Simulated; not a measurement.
# Dy3GeNiGa3, PBE: a self-consistent calculation at fixed positions

Program: an electronic-structure code (development build), plane waves with its own PAW datasets. The cell is a crystal's, with a point defect. It was generated, and needn't be a real material.

## Input

Lengths are in Å, energies in eV and positions fractional. Keys for the starting density, mixing and convergence are left out.

```yaml
crystal:
  lattice:
    - [6.920889, 0.004644, -0.003681]
    - [-3.456422, 6.075176, 0.024997]
    - [-0.002233, 0.016225, 4.281666]
  atoms:
    - { symbol: Dy, position: [0.014578, 0.401154, 0.486243] }
    - { symbol: Dy, position: [0.405315, 0.999705, 0.477032] }
    - { symbol: Dy, position: [0.60915, 0.584614, 0.520153] }
    - { symbol: Ge, position: [0.672452, 0.339138, 0.99082] }
    - { symbol: Ni, position: [0.019439, 0.004399, 0.521082] }
    - { symbol: Ga, position: [0.798437, 0.000564, 0.013721] }
    - { symbol: Ga, position: [0.231717, 0.23298, 0.015232] }
    - { symbol: Ga, position: [0.979772, 0.762848, 0.017673] }
kpoints:
  mp_grid: { grid: [3, 3, 4], shift: [0.0, 0.5, 0.5] }
magnetization:
  spin_polarized: false
scf:
  occupations: { method: fermi_dirac }
  lower_state_search: "off"
hamiltonian:
  pseudopotentials: { kind: paw }
  xc: pbe
basis:
  ecutwfc: 420
```

## Result

- Free energy: -53293.3697 eV per cell, -6661.6712 eV per atom (its zero depends on the PAW datasets)
- Energy extrapolated to zero smearing: -53292.1835 eV per cell
- Valence electrons: 131
- k-points at the start of the run: 18
- Spin: not polarised

Electrons near each atom are the smooth valence density's integral over a sphere (radii in Å: Dy 1.40, Ge 1.40, Ni 1.38, Ga 1.40). The spheres may overlap, only waves up to 11 Å⁻¹ are summed, and the values aren't ionic charges.

| Atom | Electrons |
|---|---|
| Dy 1 | 17.92 |
| Dy 2 | 17.90 |
| Dy 3 | 17.93 |
| Ge 4 | 13.05 |
| Ni 5 | 17.70 |
| Ga 6 | 12.10 |
| Ga 7 | 12.08 |
| Ga 8 | 12.12 |

Long-wave Fourier components of the smooth valence density, as its integral over the cell times exp(-iG·r), in electrons:

| h k l | d, Å | Re | Im |
|---|---|---|---|
| 0 1 0 | 6.077 | 12.1 | -12.5 |
| 1 0 0 | 6.018 | 16.6 | 9.84 |
| 1 -1 0 | 6.011 | 17.5 | -13.7 |
| 0 0 1 | 4.282 | -18.2 | -2.03 |
| 0 1 1 | 3.513 | 0.04 | -9.31 |
| 1 1 0 | 3.498 | -0.95 | -13.9 |
| 1 -1 -1 | 3.495 | 2.86 | -11.5 |
| 1 -2 0 | 3.494 | -1.86 | -10.7 |
| 1 0 1 | 3.493 | 0.01 | 11.3 |
| 0 1 -1 | 3.488 | 1.78 | -5.30 |
| 1 0 -1 | 3.484 | 5.31 | 12.7 |
| 1 -1 1 | 3.480 | 3.66 | -2.37 |
| 2 -1 0 | 3.460 | 7.29 | 16.3 |
| 0 2 0 | 3.039 | 23.6 | 8.58 |

This state isn't known to be the ground state.
